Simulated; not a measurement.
# F12Bi2Ag, PBE: a self-consistent calculation at fixed positions

Program: an electronic-structure code (development build), plane waves with its own PAW datasets. The cell is a slab in vacuum. It was generated, and needn't be a real material.

## Input

Lengths are in Å, energies in eV and positions fractional. Keys for the starting density, mixing and convergence are left out.

```yaml
crystal:
  lattice:
    - [5.5398, 0.0, 0.0]
    - [-0.920621, -9.333278, 0.0]
    - [0.0, 0.0, 20.88790254]
  atoms:
    - { symbol: F, position: [0.066472, 0.01187, 0.59151243] }
    - { symbol: F, position: [0.473671, 0.738163, 0.43049484] }
    - { symbol: F, position: [0.990083, 0.238457, 0.44086034] }
    - { symbol: F, position: [0.544666, 0.513773, 0.58214775] }
    - { symbol: F, position: [0.679906, 0.006609, 0.50221167] }
    - { symbol: F, position: [0.849144, 0.726177, 0.52268022] }
    - { symbol: F, position: [0.332437, 0.215554, 0.53282918] }
    - { symbol: F, position: [0.191836, 0.520162, 0.48913524] }
    - { symbol: Bi, position: [0.014754, 0.109327, 0.50988996] }
    - { symbol: Bi, position: [0.527253, 0.641447, 0.50800463] }
    - { symbol: F, position: [0.865459, 0.248091, 0.55939293] }
    - { symbol: F, position: [0.663139, 0.505146, 0.46087898] }
    - { symbol: F, position: [0.185706, 0.978026, 0.45979935] }
    - { symbol: F, position: [0.364622, 0.772404, 0.56352551] }
    - { symbol: Ag, position: [0.97927, 0.490453, 0.40848757] }
kpoints:
  mp_grid: { grid: [3, 2, 1], shift: [0.5, 0.5, 0.0] }
magnetization:
  spin_polarized: false
scf:
  occupations: { method: fermi_dirac }
hamiltonian:
  pseudopotentials: { kind: paw }
  xc: pbe
basis:
  ecutwfc: 420
efield:
  axis: 3
  dipole_correction: true
```

## Result

- Free energy: -42071.4435 eV per cell, -2804.7629 eV per atom (its zero depends on the PAW datasets)
- Energy extrapolated to zero smearing: -42071.2806 eV per cell
- Valence electrons: 133
- k-points at the start of the run: 3
- Spin: not polarised

Electrons near each atom are the smooth valence density's integral over a sphere (radii in Å: F 0.96, Bi 1.40, Ag 1.40). The spheres may overlap, only waves up to 11 Å⁻¹ are summed, and the values aren't ionic charges.

| Atom | Electrons |
|---|---|
| F 1 | 6.62 |
| F 2 | 6.74 |
| F 3 | 6.76 |
| F 4 | 6.65 |
| F 5 | 6.64 |
| F 6 | 6.73 |
| F 7 | 6.63 |
| F 8 | 6.69 |
| Bi 9 | 13.71 |
| Bi 10 | 13.86 |
| F 11 | 6.68 |
| F 12 | 6.85 |
| F 13 | 6.69 |
| F 14 | 6.64 |
| Ag 15 | 17.86 |

Long-wave Fourier components of the smooth valence density, as the integral over the cell of the density times exp(-iG·r), in electrons:

| h k l | d, Å | Re | Im |
|---|---|---|---|
| 0 0 1 | 20.888 | -124 | -2.71 |
| 0 0 2 | 10.444 | 99.4 | 4.04 |
| 0 1 0 | 9.333 | -14.2 | 2.70 |
| 0 1 1 | 8.521 | 12.1 | 8.50 |
| 0 1 -1 | 8.521 | 11.2 | -13.8 |
| 0 0 3 | 6.963 | -66.3 | -3.25 |
| 0 1 2 | 6.959 | -5.75 | -15.9 |
| 0 1 -2 | 6.959 | -3.93 | 20.9 |
| 0 1 3 | 5.581 | -2.37 | 17.3 |
| 0 1 -3 | 5.581 | -4.89 | -21.8 |
| 1 0 0 | 5.513 | 15.4 | 0.45 |
| 1 0 1 | 5.330 | -11.6 | -8.82 |
| 1 0 -1 | 5.330 | -14.0 | 7.78 |
| 0 0 4 | 5.222 | 33.3 | 0.60 |

This state isn't known to be the ground state.
